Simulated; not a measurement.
# KDyS2, BLYP: a self-consistent calculation at fixed positions

Program: an electronic-structure code (development build), plane waves with its own PAW datasets. The cell matches entry 2020012 of the Crystallography Open Database, at 1.030 times its volume per atom.

## Input

Lengths are in Å, energies in eV and positions fractional. Keys for the starting density, mixing and convergence are left out.

```yaml
crystal:
  lattice:
    - [2.03553597, 1.1752134, 7.36829184]
    - [-2.03553597, 1.1752134, 7.36829184]
    - [0.0, -2.3504369, 7.36829184]
  atoms:
    - { symbol: K, position: [0.0, 0.0, 0.0] }
    - { symbol: Dy, position: [0.5, 0.5, 0.5] }
    - { symbol: S, position: [0.2345, 0.2345, 0.2345] }
    - { symbol: S, position: [0.7655, 0.7655, 0.7655] }
kpoints:
  mp_grid: { grid: [5, 5, 5], shift: [0.5, 0.5, 0.5] }
magnetization:
  spin_polarized: false
scf:
  occupations: { method: gaussian, width: 0.1048 }
  lower_state_search: "off"
hamiltonian:
  pseudopotentials: { kind: paw }
  xc: blyp
basis:
  ecutwfc: 420
```

## Result

- Free energy: -13987.6604 eV per cell, -3496.9151 eV per atom (its zero depends on the PAW datasets)
- Energy extrapolated to zero smearing: -13987.5909 eV per cell
- Valence electrons: 41
- k-points at the start of the run: 19
- Spin: not polarised

Electrons near each atom are the smooth valence density's integral over a sphere (radii in Å: K 1.40, Dy 1.40, S 1.32). The spheres may overlap, only waves up to 11 Å⁻¹ are summed, and the values aren't ionic charges.

| Atom | Electrons |
|---|---|
| K 1 | 7.86 |
| Dy 2 | 17.82 |
| S 3 | 5.36 |
| S 4 | 5.36 |

Long-wave Fourier components of the smooth valence density, as its integral over the cell times exp(-iG·r), in electrons:

| h k l | d, Å | Re | Im |
|---|---|---|---|
| 1 1 1 | 7.368 | -13.3 | 0.00 |
| 2 2 2 | 3.684 | 14.2 | 0.00 |
| 0 0 1 | 3.482 | -7.48 | 0.00 |
| 1 0 0 | 3.482 | -7.48 | 0.00 |
| 0 1 0 | 3.482 | -7.48 | 0.00 |
| 1 0 1 | 3.359 | 12.8 | 0.00 |
| 1 1 0 | 3.359 | 12.8 | 0.00 |
| 0 1 1 | 3.359 | 12.8 | 0.00 |
| 1 1 2 | 2.972 | 22.5 | 0.00 |
| 2 1 1 | 2.972 | 22.5 | 0.00 |
| 1 2 1 | 2.972 | 22.5 | 0.00 |
| 2 1 2 | 2.756 | -5.06 | 0.00 |
| 1 2 2 | 2.756 | -5.06 | 0.00 |
| 2 2 1 | 2.756 | -5.06 | 0.00 |

A later search on this cell and these settings reached a state 14 meV per atom lower, so the state above isn't the ground state.
